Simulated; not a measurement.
# Pr2Si4, PBE +U: a self-consistent calculation at fixed positions

Program: an electronic-structure code (development build), plane waves with its own PAW datasets. The cell is a known structure type with other elements put in, at an estimated volume. It was generated, and needn't be a real material.

## Input

Lengths are in Å, energies in eV and positions fractional. Keys for the starting density, mixing and convergence are left out.

```yaml
crystal:
  lattice:
    - [2.07841497, 3.59992396, 0.0]
    - [6.23524492, -3.59992396, 0.0]
    - [0.0, 0.0, 4.26863166]
  atoms:
    - { symbol: Pr, position: [0.0, 0.0, 0.0], spin: 2.0 }
    - { symbol: Pr, position: [0.5, 0.5, 0.0], spin: 2.0 }
    - { symbol: Si, position: [0.0, 0.6667, 0.5], spin: 0.0 }
    - { symbol: Si, position: [0.5, 0.1667, 0.5], spin: 0.0 }
    - { symbol: Si, position: [5.0e-05, 0.33335, 0.5], spin: 0.0 }
    - { symbol: Si, position: [0.50005, 0.83335, 0.5], spin: 0.0 }
kpoints:
  mp_grid: { grid: [4, 3, 4], shift: [0.5, 0.0, 0.5] }
magnetization:
  spin_polarized: true
scf:
  occupations: { method: cold, width: 0.0147 }
hamiltonian:
  pseudopotentials: { kind: paw }
  xc: pbe
  hubbard:
    projectors: all-electron-ortho-atomic
    sites: [{ species: Pr, l: f, u_eff: 3.74 }]
basis:
  ecutwfc: 420
```

## Result

- Free energy: -16414.5722 eV per cell, -2735.7620 eV per atom (its zero depends on the PAW datasets)
- Energy extrapolated to zero smearing: -16414.5722 eV per cell
- Valence electrons: 42
- k-points at the start of the run: 12
- Spin: collinear
- Total spin moment of the cell: about 4.5 μB

Electrons near each atom are the smooth valence density's integral over a sphere (radii in Å: Pr 1.40, Si 1.40). The spheres may overlap, only waves up to 11 Å⁻¹ are summed, and the values aren't ionic charges. The spin moments are the program's own, from other spheres that don't overlap.

| Atom | Electrons | Spin moment, μB |
|---|---|---|
| Pr 1 | 10.41 | 2.06 |
| Pr 2 | 10.41 | 2.06 |
| Si 3 | 3.49 | 0.01 |
| Si 4 | 3.49 | 0.01 |
| Si 5 | 3.49 | 0.01 |
| Si 6 | 3.49 | 0.01 |

Long-wave Fourier components of the smooth valence density, as the integral over the cell of the density times exp(-iG·r), in electrons:

| h k l | d, Å | Re | Im |
|---|---|---|---|
| 0 0 1 | 4.269 | 7.92 | 0.00 |
| 1 -1 0 | 3.600 | 10.6 | 0.00 |
| 0 2 0 | 3.600 | 10.7 | 0.00 |
| 1 1 0 | 3.600 | 10.6 | 0.00 |
| 1 -1 1 | 2.752 | 11.3 | 0.00 |
| 1 -1 -1 | 2.752 | 11.3 | 0.00 |
| 0 2 1 | 2.752 | 11.3 | 0.00 |
| 0 2 -1 | 2.752 | 11.3 | 0.00 |
| 1 1 1 | 2.752 | 11.3 | 0.00 |
| 1 1 -1 | 2.752 | 11.3 | 0.00 |
| 0 0 2 | 2.134 | 6.16 | 0.00 |
| 1 -3 0 | 2.078 | 5.80 | 0.00 |
| 2 0 0 | 2.078 | 5.71 | 0.00 |
| 1 3 0 | 2.078 | 5.92 | 0.00 |

This state isn't known to be the ground state. An open f shell has many self-consistent states, and a run often ends in a higher one.
